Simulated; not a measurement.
# IAs, r2SCAN: a self-consistent calculation at fixed positions

Program: an electronic-structure code (development build), plane waves with its own PAW datasets. The system is an isolated atom, molecule or cluster in a periodic box.

## Input

Lengths are in Å, energies in eV and positions fractional. Keys for the starting density, mixing and convergence are left out.

```yaml
crystal:
  lattice:
    - [10.646095, 0.0, 0.0]
    - [0.0, 13.317135, 0.0]
    - [0.0, 0.0, 13.828199]
  atoms:
    - { symbol: I, position: [0.955347, 0.959032, 0.066128] }
    - { symbol: As, position: [0.92719, 0.110292, 0.248788] }
kpoints:
  mp_grid: { grid: [1, 1, 1], shift: [0.0, 0.0, 0.0] }
magnetization:
  spin_polarized: false
scf:
  occupations: { method: cold, width: 0.0136 }
  lower_state_search: "off"
hamiltonian:
  pseudopotentials: { kind: paw }
  xc: r2scan
basis:
  ecutwfc: 500
```

## Result

- Free energy: -12388.3914 eV per cell, -6194.1957 eV per atom (its zero depends on the PAW datasets)
- Energy extrapolated to zero smearing: -12388.3884 eV per cell
- Valence electrons: 32
- k-points at the start of the run: 1
- Spin: not polarised

Electrons near each atom are the smooth valence density's integral over a sphere (radii in Å: I 1.40, As 1.40). The spheres may overlap, only waves up to 11 Å⁻¹ are summed, and the values aren't ionic charges.

| Atom | Electrons |
|---|---|
| I 1 | 14.92 |
| As 2 | 13.37 |

Long-wave Fourier components of the smooth valence density, as its integral over the cell times exp(-iG·r), in electrons:

| h k l | d, Å | Re | Im |
|---|---|---|---|
| 0 0 1 | 13.828 | 15.3 | -21.3 |
| 0 1 0 | 13.317 | 27.2 | -5.04 |
| 1 0 0 | 10.646 | 28.4 | 10.8 |
| 0 1 1 | 9.592 | 7.00 | -13.6 |
| 0 1 -1 | 9.592 | 21.7 | 20.8 |
| 1 0 1 | 8.436 | 21.9 | -14.6 |
| 1 0 -1 | 8.436 | 6.07 | 22.7 |
| 1 1 0 | 8.316 | 27.1 | 4.83 |
| 1 -1 0 | 8.316 | 21.5 | 13.1 |
| 1 1 1 | 7.126 | 12.2 | -11.5 |
| 1 1 -1 | 7.126 | 12.1 | 25.7 |
| 1 -1 1 | 7.126 | 26.6 | -11.3 |
| 1 -1 -1 | 7.126 | 1.49 | 12.3 |
| 0 0 2 | 6.914 | -3.33 | -11.6 |

This state isn't known to be the ground state.
